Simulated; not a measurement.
# Be4O8H4, r2SCAN: a self-consistent calculation at fixed positions

Program: an electronic-structure code (development build), plane waves with its own PAW datasets. The cell is a known structure type with other elements put in, at an estimated volume. It was generated, and needn't be a real material.

## Input

Lengths are in Å, energies in eV and positions fractional. Keys for the starting density, mixing and convergence are left out.

```yaml
crystal:
  lattice:
    - [4.106805, 0.0, 0.0]
    - [0.0, 8.870317, 0.0]
    - [0.0, 0.0, 2.676323]
  atoms:
    - { symbol: Be, position: [0.0447, 0.8572, 0.25] }
    - { symbol: Be, position: [0.9553, 0.1428, 0.75] }
    - { symbol: Be, position: [0.5447, 0.6428, 0.75] }
    - { symbol: Be, position: [0.4553, 0.3572, 0.25] }
    - { symbol: O, position: [0.7069, 0.1975, 0.25] }
    - { symbol: O, position: [0.2931, 0.8025, 0.75] }
    - { symbol: O, position: [0.2069, 0.3025, 0.75] }
    - { symbol: O, position: [0.7931, 0.6975, 0.25] }
    - { symbol: O, position: [0.2005, 0.0535, 0.25] }
    - { symbol: O, position: [0.7995, 0.9465, 0.75] }
    - { symbol: O, position: [0.7005, 0.4465, 0.75] }
    - { symbol: O, position: [0.2995, 0.5535, 0.25] }
    - { symbol: H, position: [0.35, 0.12, 0.25] }
    - { symbol: H, position: [0.65, 0.88, 0.75] }
    - { symbol: H, position: [0.85, 0.38, 0.75] }
    - { symbol: H, position: [0.15, 0.62, 0.25] }
kpoints:
  mp_grid: { grid: [5, 2, 7], shift: [0.5, 0.0, 0.5] }
magnetization:
  spin_polarized: false
scf:
  occupations: { method: gaussian, width: 0.1183 }
  lower_state_search: "off"
hamiltonian:
  pseudopotentials: { kind: paw }
  xc: r2scan
basis:
  ecutwfc: 500
```

## Result

- Free energy: -4981.1848 eV per cell, -311.3241 eV per atom (its zero depends on the PAW datasets)
- Energy extrapolated to zero smearing: -4981.1368 eV per cell
- Valence electrons: 60
- k-points at the start of the run: 24
- Spin: not polarised

Electrons near each atom are the smooth valence density's integral over a sphere (radii in Å: Be 1.31, O 0.95, H 0.66). The spheres may overlap, only waves up to 11 Å⁻¹ are summed, and the values aren't ionic charges.

| Atom | Electrons |
|---|---|
| Be 1 | 3.57 |
| Be 2 | 3.57 |
| Be 3 | 3.57 |
| Be 4 | 3.57 |
| O 5 | 5.67 |
| O 6 | 5.67 |
| O 7 | 5.67 |
| O 8 | 5.67 |
| O 9 | 5.99 |
| O 10 | 5.99 |
| O 11 | 5.99 |
| O 12 | 5.99 |
| H 13 | 1.45 |
| H 14 | 1.45 |
| H 15 | 1.45 |
| H 16 | 1.45 |

Long-wave Fourier components of the smooth valence density, as its integral over the cell times exp(-iG·r), in electrons:

| h k l | d, Å | Re | Im |
|---|---|---|---|
| 0 2 0 | 4.435 | -0.82 | 0.00 |
| 1 1 0 | 3.727 | 4.81 | 0.00 |
| 1 -1 0 | 3.727 | 4.81 | 0.00 |
| 1 2 0 | 3.013 | -1.28 | 0.00 |
| 1 -2 0 | 3.013 | 1.28 | 0.00 |
| 1 3 0 | 2.400 | 5.51 | 0.00 |
| 1 -3 0 | 2.400 | 5.51 | 0.00 |
| 0 2 1 | 2.291 | -18.6 | 0.00 |
| 0 2 -1 | 2.291 | 18.6 | 0.00 |
| 1 0 1 | 2.242 | -1.54 | 0.00 |
| 1 0 -1 | 2.242 | 1.54 | 0.00 |
| 0 4 0 | 2.218 | 4.46 | 0.00 |
| 1 1 1 | 2.174 | 2.96 | 0.00 |
| 1 1 -1 | 2.174 | -2.96 | 0.00 |

This state isn't known to be the ground state.
